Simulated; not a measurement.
# Lu4F4Ge4, PBE with spin-orbit coupling: a self-consistent calculation at fixed positions

Program: an electronic-structure code (development build), plane waves with its own PAW datasets. The cell is a known structure type with other elements put in, at an estimated volume. It was generated, and needn't be a real material.

## Input

Lengths are in Å, energies in eV and positions fractional. Keys for the starting density, mixing and convergence are left out.

```yaml
crystal:
  lattice:
    - [4.033403, 0.0, 0.0]
    - [-2.016702, 3.493032, 0.0]
    - [0.0, 0.0, 16.529793]
  atoms:
    - { symbol: Lu, position: [0.0, 0.0, 0.25] }
    - { symbol: Lu, position: [0.0, 0.0, 0.75] }
    - { symbol: F, position: [0.3333, 0.6667, 0.1467] }
    - { symbol: F, position: [0.6666, 0.3333, 0.6467] }
    - { symbol: F, position: [0.3333, 0.6667, 0.3533] }
    - { symbol: F, position: [0.6667, 0.3334, 0.8533] }
    - { symbol: Ge, position: [0.3333, 0.6667, 0.6145] }
    - { symbol: Ge, position: [0.6666, 0.3333, 0.1145] }
    - { symbol: Ge, position: [0.3333, 0.6667, 0.8855] }
    - { symbol: Ge, position: [0.6667, 0.3334, 0.3855] }
    - { symbol: Lu, position: [0.0, 0.0, 0.0] }
    - { symbol: Lu, position: [0.0, 0.0, 0.5] }
kpoints:
  mp_grid: { grid: [5, 5, 1], shift: [0.0, 0.0, 0.5] }
magnetization:
  noncollinear: true
  spin_orbit: true
scf:
  occupations: { method: fermi_dirac }
hamiltonian:
  pseudopotentials: { kind: paw_fr }
  xc: pbe
basis:
  ecutwfc: 420
```

## Result

- Free energy: -79411.3281 eV per cell, -6617.6107 eV per atom (its zero depends on the PAW datasets)
- Energy extrapolated to zero smearing: -79411.1976 eV per cell
- Valence electrons: 184
- k-points at the start of the run: 9
- Spin: spinor wavefunctions, with every site's spin moment under 0.01 μB

Electrons near each atom are the smooth valence density's integral over a sphere (radii in Å: Lu 1.40, F 0.96, Ge 1.40). The spheres may overlap, only waves up to 11 Å⁻¹ are summed, and the values aren't ionic charges.

| Atom | Electrons |
|---|---|
| Lu 1 | 22.58 |
| Lu 2 | 22.58 |
| F 3 | 6.62 |
| F 4 | 6.62 |
| F 5 | 6.62 |
| F 6 | 6.62 |
| Ge 7 | 12.76 |
| Ge 8 | 12.76 |
| Ge 9 | 12.76 |
| Ge 10 | 12.76 |
| Lu 11 | 22.72 |
| Lu 12 | 22.72 |

Long-wave Fourier components of the smooth valence density, as its integral over the cell times exp(-iG·r), in electrons:

| h k l | d, Å | Re | Im |
|---|---|---|---|
| 0 0 2 | 8.265 | -0.27 | 0.00 |
| 0 0 4 | 4.132 | 15.2 | 0.00 |
| 0 1 0 | 3.493 | 41.6 | 0.01 |
| 1 0 0 | 3.493 | 41.6 | -0.01 |
| 1 -1 0 | 3.493 | 41.5 | -0.01 |
| 0 1 1 | 3.418 | -7.96 | 0.00 |
| 0 1 -1 | 3.418 | 7.97 | 0.00 |
| 1 0 1 | 3.418 | 7.96 | 0.00 |
| 1 0 -1 | 3.418 | -7.97 | 0.00 |
| 1 -1 1 | 3.418 | -7.96 | 0.00 |
| 1 -1 -1 | 3.418 | 7.96 | 0.00 |
| 0 1 2 | 3.217 | 0.47 | -0.01 |
| 0 1 -2 | 3.217 | 0.48 | 0.01 |
| 1 0 2 | 3.217 | 0.47 | 0.01 |

This state isn't known to be the ground state.
